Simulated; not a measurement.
# Sr4Si4N8, a composed functional: a self-consistent calculation at fixed positions

Program: an electronic-structure code (development build), plane waves with its own PAW datasets. The cell is a known structure type with other elements put in, at an estimated volume, with no exact symmetry. It was generated, and needn't be a real material.

## Input

Lengths are in Å, energies in eV and positions fractional. Keys for the starting density, mixing and convergence are left out.

```yaml
crystal:
  lattice:
    - [5.8209253, -0.02544084, 0.01088091]
    - [-0.03100828, 7.09690815, -0.01153311]
    - [-2.12583732, 0.00134789, 4.90732297]
  atoms:
    - { symbol: Sr, position: [0.353907, 0.560278, 0.165252] }
    - { symbol: Sr, position: [0.62802, 0.107019, 0.299205] }
    - { symbol: Sr, position: [0.638311, 0.402205, 0.810577] }
    - { symbol: Sr, position: [0.316283, 0.93621, 0.648922] }
    - { symbol: Si, position: [0.097793, 0.120402, 0.015294] }
    - { symbol: Si, position: [0.932002, 0.64352, 0.479465] }
    - { symbol: Si, position: [0.922584, 0.838918, 0.951342] }
    - { symbol: Si, position: [0.098361, 0.359058, 0.548321] }
    - { symbol: "N", position: [0.24978, 0.602174, 0.573652] }
    - { symbol: "N", position: [0.751989, 0.074538, 0.923307] }
    - { symbol: "N", position: [0.790935, 0.403634, 0.381888] }
    - { symbol: "N", position: [0.212897, 0.902982, 0.108816] }
    - { symbol: "N", position: [0.231191, 0.232647, 0.364661] }
    - { symbol: "N", position: [0.826372, 0.733709, 0.120921] }
    - { symbol: "N", position: [0.793295, 0.791387, 0.617198] }
    - { symbol: "N", position: [0.260454, 0.262983, 0.894721] }
kpoints:
  mp_grid: { grid: [4, 3, 4], shift: [0.0, 0.5, 0.5] }
magnetization:
  spin_polarized: false
scf:
  occupations: { method: fermi_dirac }
  lower_state_search: "off"
hamiltonian:
  pseudopotentials: { kind: paw }
  xc:
    exchange: { pbe: { weight: 1.0, kappa: 1.27, mu: 0.205 } }
    correlation: lyp
basis:
  ecutwfc: 420
```

## Result

- Free energy: -19789.1967 eV per cell, -1236.8248 eV per atom (its zero depends on the PAW datasets)
- Energy extrapolated to zero smearing: -19789.1967 eV per cell
- Valence electrons: 96
- k-points at the start of the run: 24
- Spin: not polarised

Electrons near each atom are the smooth valence density's integral over a sphere (radii in Å: Sr 1.40, Si 1.40, N 1.02). The spheres may overlap, only waves up to 11 Å⁻¹ are summed, and the values aren't ionic charges.

| Atom | Electrons |
|---|---|
| Sr 1 | 8.19 |
| Sr 2 | 8.31 |
| Sr 3 | 8.21 |
| Sr 4 | 8.22 |
| Si 5 | 5.70 |
| Si 6 | 5.60 |
| Si 7 | 7.28 |
| Si 8 | 5.60 |
| N 9 | 5.12 |
| N 10 | 5.02 |
| N 11 | 5.20 |
| N 12 | 5.35 |
| N 13 | 5.13 |
| N 14 | 5.34 |
| N 15 | 5.23 |
| N 16 | 5.20 |

Long-wave Fourier components of the smooth valence density, as the integral over the cell of the density times exp(-iG·r), in electrons:

| h k l | d, Å | Re | Im |
|---|---|---|---|
| 0 1 0 | 7.097 | 1.04 | -2.53 |
| 1 0 0 | 5.345 | -2.99 | -2.99 |
| 0 0 1 | 4.911 | 0.58 | -2.29 |
| 1 0 -1 | 4.647 | -0.23 | 2.25 |
| 1 -1 0 | 4.289 | 1.50 | -6.39 |
| 1 1 0 | 4.251 | 0.96 | 6.01 |
| 0 1 -1 | 4.045 | 5.92 | -2.06 |
| 0 1 1 | 4.032 | 3.74 | 0.09 |
| 1 -1 -1 | 3.897 | 5.81 | -2.44 |
| 1 1 -1 | 3.879 | 3.64 | 2.96 |
| 0 2 0 | 3.548 | 0.70 | 1.22 |
| 1 0 1 | 3.063 | -0.76 | 0.82 |
| 1 -2 0 | 2.969 | -6.53 | -4.50 |
| 1 2 0 | 2.944 | -8.97 | 0.52 |

This state isn't known to be the ground state.
